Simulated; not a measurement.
# Tb2O4, r2SCAN: a self-consistent calculation at fixed positions

Program: an electronic-structure code (development build), plane waves with its own PAW datasets. The cell is a known structure type with other elements put in, at an estimated volume. It was generated, and needn't be a real material.

## Input

Lengths are in Å, energies in eV and positions fractional. Keys for the starting density, mixing and convergence are left out.

```yaml
crystal:
  lattice:
    - [2.56582042, 2.56582042, 0.0]
    - [-2.56582042, 2.56582042, 0.0]
    - [0.0, 0.0, 5.13164084]
  atoms:
    - { symbol: Tb, position: [0.0, 0.0, 0.0], spin: 7.0 }
    - { symbol: Tb, position: [0.5, 0.5, 0.5], spin: -7.0 }
    - { symbol: O, position: [0.5, 0.0, 0.25] }
    - { symbol: O, position: [0.0, 0.5, 0.75] }
    - { symbol: O, position: [0.5, 0.0, 0.75] }
    - { symbol: O, position: [0.0, 0.5, 0.25] }
kpoints:
  mp_grid: { grid: [5, 5, 4], shift: [0.5, 0.5, 0.0] }
magnetization:
  spin_polarized: true
scf:
  occupations: { method: fermi_dirac }
hamiltonian:
  pseudopotentials: { kind: paw }
  xc: r2scan
basis:
  ecutwfc: 500
```

## Result

- Free energy: -22197.7832 eV per cell, -3699.6305 eV per atom (its zero depends on the PAW datasets)
- Energy extrapolated to zero smearing: -22197.7794 eV per cell
- Valence electrons: 62
- k-points at the start of the run: 18
- Spin: collinear
- Total spin moment of the cell: about 0.0 μB

Electrons near each atom are the smooth valence density's integral over a sphere (radii in Å: Tb 1.40, O 0.95). The spheres may overlap, only waves up to 11 Å⁻¹ are summed, and the values aren't ionic charges. The spin moments are the program's own, from other spheres that don't overlap.

| Atom | Electrons | Spin moment, μB |
|---|---|---|
| Tb 1 | 17.01 | 6.42 |
| Tb 2 | 17.01 | -6.42 |
| O 3 | 5.81 | 0.00 |
| O 4 | 5.81 | 0.00 |
| O 5 | 5.81 | 0.00 |
| O 6 | 5.81 | 0.00 |

Long-wave Fourier components of the smooth valence density, as its integral over the cell times exp(-iG·r), in electrons:

| h k l | d, Å | Re | Im |
|---|---|---|---|
| 0 1 1 | 2.963 | 22.6 | 0.00 |
| 0 1 -1 | 2.963 | 22.6 | 0.00 |
| 1 0 1 | 2.963 | 22.6 | 0.00 |
| 1 0 -1 | 2.963 | 22.6 | 0.00 |
| 0 0 2 | 2.566 | 3.56 | 0.00 |
| 1 1 0 | 2.566 | 3.56 | 0.00 |
| 1 -1 0 | 2.566 | 3.56 | 0.00 |
| 0 2 0 | 1.814 | 23.4 | 0.00 |
| 1 1 2 | 1.814 | 23.4 | 0.00 |
| 1 1 -2 | 1.814 | 23.4 | 0.00 |
| 1 -1 2 | 1.814 | 23.4 | 0.00 |
| 1 -1 -2 | 1.814 | 23.4 | 0.00 |
| 2 0 0 | 1.814 | 23.4 | 0.00 |
| 0 1 3 | 1.547 | 9.54 | 0.00 |

This state isn't known to be the ground state. An open f shell has many self-consistent states, and a run often ends in a higher one.
